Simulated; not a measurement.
# Si4Fe4S4, r2SCAN +U: a self-consistent calculation at fixed positions

Program: an electronic-structure code (development build), plane waves with its own PAW datasets. The cell is a known structure type with other elements put in, at an estimated volume. It was generated, and needn't be a real material.

## Input

Lengths are in Å, energies in eV and positions fractional. Keys for the starting density, mixing and convergence are left out.

```yaml
crystal:
  lattice:
    - [3.43567608, 3.43567608, 0.0]
    - [3.43567608, -3.43567608, 0.0]
    - [0.0, 0.0, 7.61368781]
  atoms:
    - { symbol: Si, position: [0.0, 0.0, 0.0] }
    - { symbol: Si, position: [0.5, 0.5, 0.0] }
    - { symbol: Si, position: [0.0, 0.5, 0.0] }
    - { symbol: Si, position: [0.5, 0.0, 0.0] }
    - { symbol: Fe, position: [0.25, 0.75, 0.277], spin: 4.0 }
    - { symbol: Fe, position: [0.75, 0.25, 0.277], spin: 4.0 }
    - { symbol: Fe, position: [0.25, 0.25, 0.723], spin: 4.0 }
    - { symbol: Fe, position: [0.75, 0.75, 0.723], spin: 4.0 }
    - { symbol: S, position: [0.25, 0.75, 0.622] }
    - { symbol: S, position: [0.75, 0.25, 0.622] }
    - { symbol: S, position: [0.25, 0.25, 0.378] }
    - { symbol: S, position: [0.75, 0.75, 0.378] }
kpoints:
  mp_grid: { grid: [4, 4, 3], shift: [0.0, 0.0, 0.0] }
magnetization:
  spin_polarized: true
scf:
  occupations: { method: fermi_dirac, width: 0.0381 }
hamiltonian:
  pseudopotentials: { kind: paw }
  xc: r2scan
  hubbard: { projectors: atomic, sites: [{ species: Fe, l: d, u_eff: 5.57 }] }
total_charge: -1
basis:
  ecutwfc: 500
```

## Result

- Free energy: -24100.5139 eV per cell, -2008.3762 eV per atom (its zero depends on the PAW datasets)
- Energy extrapolated to zero smearing: -24100.5025 eV per cell
- Valence electrons: 105
- k-points at the start of the run: 26 (the crystal's symmetry wasn't imposed)
- Spin: collinear
- Total spin moment of the cell: about 12.2 μB

Electrons near each atom are the smooth valence density's integral over a sphere (radii in Å: Si 1.40, Fe 1.40, S 1.32). The spheres may overlap, only waves up to 11 Å⁻¹ are summed, and the values aren't ionic charges. The spin moments are the program's own, from other spheres that don't overlap.

| Atom | Electrons | Spin moment, μB |
|---|---|---|
| Si 1 | 3.67 | -0.12 |
| Si 2 | 3.69 | -0.16 |
| Si 3 | 3.69 | -0.16 |
| Si 4 | 3.67 | -0.12 |
| Fe 5 | 15.29 | 3.44 |
| Fe 6 | 15.29 | 3.44 |
| Fe 7 | 15.29 | 3.44 |
| Fe 8 | 15.29 | 3.44 |
| S 9 | 5.47 | -0.14 |
| S 10 | 5.47 | -0.14 |
| S 11 | 5.47 | -0.14 |
| S 12 | 5.47 | -0.14 |

Long-wave Fourier components of the smooth valence density, as its integral over the cell times exp(-iG·r), in electrons:

| h k l | d, Å | Re | Im |
|---|---|---|---|
| 0 0 1 | 7.614 | -12.3 | 0.00 |
| 0 0 2 | 3.807 | -40.2 | 0.00 |
| 1 1 1 | 3.132 | 0.00 | -37.7 |
| 1 1 -1 | 3.132 | 0.00 | 37.7 |
| 1 -1 1 | 3.132 | 0.00 | 37.7 |
| 1 -1 -1 | 3.132 | 0.00 | -37.7 |
| 0 1 2 | 2.997 | -0.04 | 0.00 |
| 0 1 -2 | 2.997 | -0.04 | 0.00 |
| 1 1 2 | 2.550 | 0.00 | 5.85 |
| 1 1 -2 | 2.550 | 0.00 | -5.85 |
| 1 -1 2 | 2.550 | 0.00 | -5.85 |
| 1 -1 -2 | 2.550 | 0.00 | 5.85 |
| 0 0 3 | 2.538 | 27.5 | 0.00 |
| 0 2 0 | 2.429 | -44.3 | 0.00 |

This state isn't known to be the ground state.
